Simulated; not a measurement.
# Os2, r2SCAN +U: a self-consistent calculation at fixed positions

Program: an electronic-structure code (development build), plane waves with its own PAW datasets. The cell is a known structure type with other elements put in, at an estimated volume. It was generated, and needn't be a real material.

## Input

Lengths are in Å, energies in eV and positions fractional. Keys for the starting density, mixing and convergence are left out.

```yaml
crystal:
  lattice:
    - [2.7866002, 0.0, 0.0]
    - [-1.3933001, 2.41326667, 0.0]
    - [0.0, 0.0, 4.34278451]
  atoms:
    - { symbol: Os, position: [0.33333, 0.66667, 0.25] }
    - { symbol: Os, position: [0.66666, 0.33333, 0.75] }
kpoints:
  mp_grid: { grid: [7, 7, 4], shift: [0.0, 0.0, 0.0] }
magnetization:
  spin_polarized: false
scf:
  occupations: { method: fermi_dirac }
  lower_state_search: "off"
hamiltonian:
  pseudopotentials: { kind: paw }
  xc: r2scan
  hubbard:
    projectors: all-electron-ortho-atomic
    sites: [{ species: Os, l: d, u_eff: 3.15 }]
basis:
  ecutwfc: 500
```

## Result

- Free energy: -22788.4342 eV per cell, -11394.2171 eV per atom (its zero depends on the PAW datasets)
- Energy extrapolated to zero smearing: -22788.4019 eV per cell
- Valence electrons: 32
- k-points at the start of the run: 24
- Spin: not polarised

Electrons near each atom are the smooth valence density's integral over a sphere (radii in Å: Os 1.40). The spheres may overlap, only waves up to 11 Å⁻¹ are summed, and the values aren't ionic charges.

| Atom | Electrons |
|---|---|
| Os 1 | 15.07 |
| Os 2 | 15.07 |

Eigenvalues of the Hubbard occupation matrices (for one spin):

- Os 1 5d: 0.67 0.69 0.69 0.70 0.70
- Os 2 5d: 0.67 0.69 0.69 0.70 0.70

Long-wave Fourier components of the smooth valence density, as its integral over the cell times exp(-iG·r), in electrons:

| h k l | d, Å | Re | Im |
|---|---|---|---|
| 0 1 0 | 2.413 | -6.91 | 0.00 |
| 1 0 0 | 2.413 | -6.91 | 0.00 |
| 1 -1 0 | 2.413 | -6.91 | 0.00 |
| 0 0 2 | 2.171 | -11.7 | 0.00 |
| 0 1 1 | 2.109 | 9.66 | 0.00 |
| 0 1 -1 | 2.109 | -9.66 | 0.00 |
| 1 0 1 | 2.109 | -9.66 | 0.00 |
| 1 0 -1 | 2.109 | 9.66 | 0.00 |
| 1 -1 1 | 2.109 | 9.66 | 0.00 |
| 1 -1 -1 | 2.109 | -9.66 | 0.00 |
| 0 1 2 | 1.614 | 3.16 | 0.00 |
| 0 1 -2 | 1.614 | 3.16 | 0.00 |
| 1 0 2 | 1.614 | 3.16 | 0.00 |
| 1 0 -2 | 1.614 | 3.16 | 0.00 |

This state isn't known to be the ground state.
